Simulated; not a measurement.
# Sn2Se8Cu4Hg2, PBE: a self-consistent calculation at fixed positions

Program: an electronic-structure code (development build), plane waves with its own PAW datasets. The cell is strained, with displaced atoms. It was generated, and needn't be a real material.

## Input

Lengths are in Å, energies in eV and positions fractional. Keys for the starting density, mixing and convergence are left out.

```yaml
crystal:
  lattice:
    - [-2.891133, 2.913797, 5.703584]
    - [5.842065, -0.049336, 0.055713]
    - [2.792462, 8.811606, -5.7898]
  atoms:
    - { symbol: Sn, position: [0.23587, 0.499409, 0.243897] }
    - { symbol: Sn, position: [0.745195, 0.495474, 0.751478] }
    - { symbol: Se, position: [0.339678, 0.385527, 0.064205] }
    - { symbol: Se, position: [0.829012, 0.392796, 0.552953] }
    - { symbol: Se, position: [0.157794, 0.118334, 0.438536] }
    - { symbol: Se, position: [0.668734, 0.121983, 0.936778] }
    - { symbol: Se, position: [0.069218, 0.888811, 0.800012] }
    - { symbol: Se, position: [0.577819, 0.887256, 0.299148] }
    - { symbol: Se, position: [0.43272, 0.620825, 0.701192] }
    - { symbol: Se, position: [0.913787, 0.596627, 0.197074] }
    - { symbol: Cu, position: [0.125593, 0.254668, 0.619645] }
    - { symbol: Cu, position: [0.62661, 0.236488, 0.132176] }
    - { symbol: Cu, position: [0.366375, 0.756249, 0.872347] }
    - { symbol: Cu, position: [0.875659, 0.758012, 0.376076] }
    - { symbol: Hg, position: [0.001689, 0.002082, 0.008299] }
    - { symbol: Hg, position: [0.507354, 0.002415, 0.493699] }
kpoints:
  mp_grid: { grid: [3, 4, 2], shift: [0.0, 0.0, 0.5] }
magnetization:
  spin_polarized: false
scf:
  occupations: { method: fermi_dirac }
  lower_state_search: "off"
hamiltonian:
  pseudopotentials: { kind: paw }
  xc: pbe
basis:
  ecutwfc: 420
```

## Result

- Free energy: -109932.5115 eV per cell, -6870.7820 eV per atom (its zero depends on the PAW datasets)
- Energy extrapolated to zero smearing: -109932.4957 eV per cell
- Valence electrons: 272
- k-points at the start of the run: 12
- Spin: not polarised

Electrons near each atom are the smooth valence density's integral over a sphere (radii in Å: Sn 1.40, Se 1.40, Cu 1.40, Hg 1.40). The spheres may overlap, only waves up to 11 Å⁻¹ are summed, and the values aren't ionic charges.

| Atom | Electrons |
|---|---|
| Sn 1 | 12.31 |
| Sn 2 | 12.32 |
| Se 3 | 15.11 |
| Se 4 | 15.11 |
| Se 5 | 15.10 |
| Se 6 | 15.11 |
| Se 7 | 15.08 |
| Se 8 | 15.14 |
| Se 9 | 15.11 |
| Se 10 | 15.16 |
| Cu 11 | 18.54 |
| Cu 12 | 18.65 |
| Cu 13 | 18.54 |
| Cu 14 | 18.60 |
| Hg 15 | 18.62 |
| Hg 16 | 18.63 |

Long-wave Fourier components of the smooth valence density, as its integral over the cell times exp(-iG·r), in electrons:

| h k l | d, Å | Re | Im |
|---|---|---|---|
| 0 0 1 | 10.507 | -0.74 | -3.20 |
| 1 0 0 | 6.376 | 1.12 | 3.26 |
| 1 0 -1 | 5.752 | -29.9 | -0.44 |
| 0 0 2 | 5.253 | 5.74 | -0.32 |
| 0 1 0 | 5.248 | 12.4 | -2.20 |
| 1 0 1 | 5.192 | 7.99 | -3.01 |
| 1 -1 -1 | 5.169 | 6.88 | -2.38 |
| 1 -1 0 | 5.104 | -1.76 | 1.10 |
| 0 1 1 | 5.077 | -2.56 | -1.19 |
| 0 1 -1 | 4.388 | 3.40 | 1.30 |
| 1 0 -2 | 4.304 | 4.18 | -0.23 |
| 1 -1 -2 | 4.280 | 0.79 | 2.61 |
| 1 -1 1 | 4.172 | -14.4 | 0.32 |
| 0 1 2 | 4.103 | -14.9 | -0.74 |

This state isn't known to be the ground state.
